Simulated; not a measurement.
# Cu2RbLu, r2SCAN: a self-consistent calculation at fixed positions

Program: an electronic-structure code (development build), plane waves with its own PAW datasets. The cell is a known structure type with other elements put in, then strained and with its atoms displaced. It was generated, and needn't be a real material.

## Input

Lengths are in Å, energies in eV and positions fractional. Keys for the starting density, mixing and convergence are left out.

```yaml
crystal:
  lattice:
    - [0.029733, 3.612459, 3.515606]
    - [3.549792, 0.016661, 3.528677]
    - [3.572444, 3.648183, -0.005991]
  atoms:
    - { symbol: Cu, position: [0.147769, 0.315034, 0.301432] }
    - { symbol: Cu, position: [0.753159, 0.792142, 0.733392] }
    - { symbol: Rb, position: [0.027129, 0.027782, 0.940903] }
    - { symbol: Lu, position: [0.545605, 0.436898, 0.520965] }
kpoints:
  mp_grid: { grid: [5, 5, 4], shift: [0.0, 0.0, 0.5] }
magnetization:
  spin_polarized: false
scf:
  occupations: { method: fermi_dirac }
  lower_state_search: "off"
hamiltonian:
  pseudopotentials: { kind: paw }
  xc: r2scan
basis:
  ecutwfc: 500
```

## Result

- Free energy: -31280.8326 eV per cell, -7820.2082 eV per atom (its zero depends on the PAW datasets)
- Energy extrapolated to zero smearing: -31280.7872 eV per cell
- Valence electrons: 72
- k-points at the start of the run: 50
- Spin: not polarised

Electrons near each atom are the smooth valence density's integral over a sphere (radii in Å: Cu 1.40, Rb 1.40, Lu 1.40). The spheres may overlap, only waves up to 11 Å⁻¹ are summed, and the values aren't ionic charges.

| Atom | Electrons |
|---|---|
| Cu 1 | 18.48 |
| Cu 2 | 18.40 |
| Rb 3 | 7.65 |
| Lu 4 | 22.85 |

Long-wave Fourier components of the smooth valence density, as its integral over the cell times exp(-iG·r), in electrons:

| h k l | d, Å | Re | Im |
|---|---|---|---|
| 0 0 1 | 4.139 | -21.3 | 5.39 |
| 1 1 1 | 4.130 | -15.7 | 0.77 |
| 0 1 0 | 4.105 | -14.9 | -7.89 |
| 1 0 0 | 4.085 | -3.25 | 7.95 |
| 1 0 1 | 3.622 | -8.45 | -13.0 |
| 0 1 1 | 3.546 | -4.10 | 18.9 |
| 1 1 0 | 3.525 | -6.97 | 1.15 |
| 1 1 2 | 2.552 | 44.0 | -7.51 |
| 0 1 -1 | 2.533 | 41.8 | 0.12 |
| 2 1 1 | 2.519 | 42.0 | -0.71 |
| 1 -1 0 | 2.515 | 34.5 | 5.19 |
| 1 2 1 | 2.502 | 40.9 | -6.95 |
| 1 0 -1 | 2.497 | 38.3 | 5.31 |
| 1 0 2 | 2.186 | -7.34 | 8.73 |

This state isn't known to be the ground state.
